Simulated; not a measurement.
# Sb8Pd8, PBE: a self-consistent calculation at fixed positions

Program: an electronic-structure code (development build), plane waves with its own PAW datasets. The cell is a slab in vacuum. It was generated, and needn't be a real material.

## Input

Lengths are in Å, energies in eV and positions fractional. Keys for the starting density, mixing and convergence are left out.

```yaml
crystal:
  lattice:
    - [3.927064, 0.0, 0.0]
    - [0.257369, 6.806744, 0.0]
    - [0.0, 0.0, 22.939109]
  atoms:
    - { symbol: Sb, position: [0.292685, 0.605203, 0.079262] }
    - { symbol: Sb, position: [0.238245, 0.580701, 0.341693] }
    - { symbol: Sb, position: [0.745212, 0.098446, 0.115696] }
    - { symbol: Sb, position: [0.754984, 0.083623, 0.36508] }
    - { symbol: Sb, position: [0.226722, 0.931066, 0.20737] }
    - { symbol: Sb, position: [0.269266, 0.982092, 0.480541] }
    - { symbol: Sb, position: [0.775209, 0.432798, 0.242371] }
    - { symbol: Sb, position: [0.78428, 0.46242, 0.509136] }
    - { symbol: Pd, position: [0.23768, 0.221431, 0.02527] }
    - { symbol: Pd, position: [0.234359, 0.196102, 0.308083] }
    - { symbol: Pd, position: [0.763771, 0.704629, 0.158003] }
    - { symbol: Pd, position: [0.809681, 0.708576, 0.428269] }
    - { symbol: Pd, position: [0.289417, 0.338016, 0.161486] }
    - { symbol: Pd, position: [0.243167, 0.378355, 0.428684] }
    - { symbol: Pd, position: [0.778801, 0.800593, 0.02746] }
    - { symbol: Pd, position: [0.743531, 0.827925, 0.293459] }
kpoints:
  mp_grid: { grid: [5, 3, 1], shift: [0.5, 0.0, 0.0] }
magnetization:
  spin_polarized: false
scf:
  occupations: { method: fermi_dirac }
  lower_state_search: "off"
hamiltonian:
  pseudopotentials: { kind: paw }
  xc: pbe
basis:
  ecutwfc: 420
```

## Result

- Free energy: -107659.3304 eV per cell, -6728.7082 eV per atom (its zero depends on the PAW datasets)
- Energy extrapolated to zero smearing: -107659.1947 eV per cell
- Valence electrons: 264
- k-points at the start of the run: 8
- Spin: not polarised

Electrons near each atom are the smooth valence density's integral over a sphere (radii in Å: Sb 1.40, Pd 1.40). The spheres may overlap, only waves up to 11 Å⁻¹ are summed, and the values aren't ionic charges.

| Atom | Electrons |
|---|---|
| Sb 1 | 13.14 |
| Sb 2 | 13.22 |
| Sb 3 | 13.06 |
| Sb 4 | 13.33 |
| Sb 5 | 13.10 |
| Sb 6 | 12.87 |
| Sb 7 | 13.12 |
| Sb 8 | 13.04 |
| Pd 9 | 16.98 |
| Pd 10 | 17.51 |
| Pd 11 | 17.40 |
| Pd 12 | 17.32 |
| Pd 13 | 17.38 |
| Pd 14 | 17.39 |
| Pd 15 | 17.14 |
| Pd 16 | 17.42 |

Long-wave Fourier components of the smooth valence density, as its integral over the cell times exp(-iG·r), in electrons:

| h k l | d, Å | Re | Im |
|---|---|---|---|
| 0 0 1 | 22.939 | -7.61 | -156 |
| 0 0 2 | 11.470 | 15.5 | -0.78 |
| 0 0 3 | 7.646 | -3.89 | -48.0 |
| 0 1 0 | 6.807 | -7.65 | 3.48 |
| 0 1 1 | 6.526 | 13.6 | 4.66 |
| 0 1 -1 | 6.526 | 8.83 | 1.92 |
| 0 1 2 | 5.854 | -3.95 | 4.55 |
| 0 1 -2 | 5.854 | -9.42 | -1.10 |
| 0 0 4 | 5.735 | 10.3 | -4.60 |
| 0 1 3 | 5.084 | 22.3 | 5.18 |
| 0 1 -3 | 5.084 | 13.4 | -9.47 |
| 0 0 5 | 4.588 | -5.06 | -13.5 |
| 0 1 4 | 4.386 | 2.30 | -10.3 |
| 0 1 -4 | 4.386 | 8.87 | 14.8 |

This state isn't known to be the ground state.
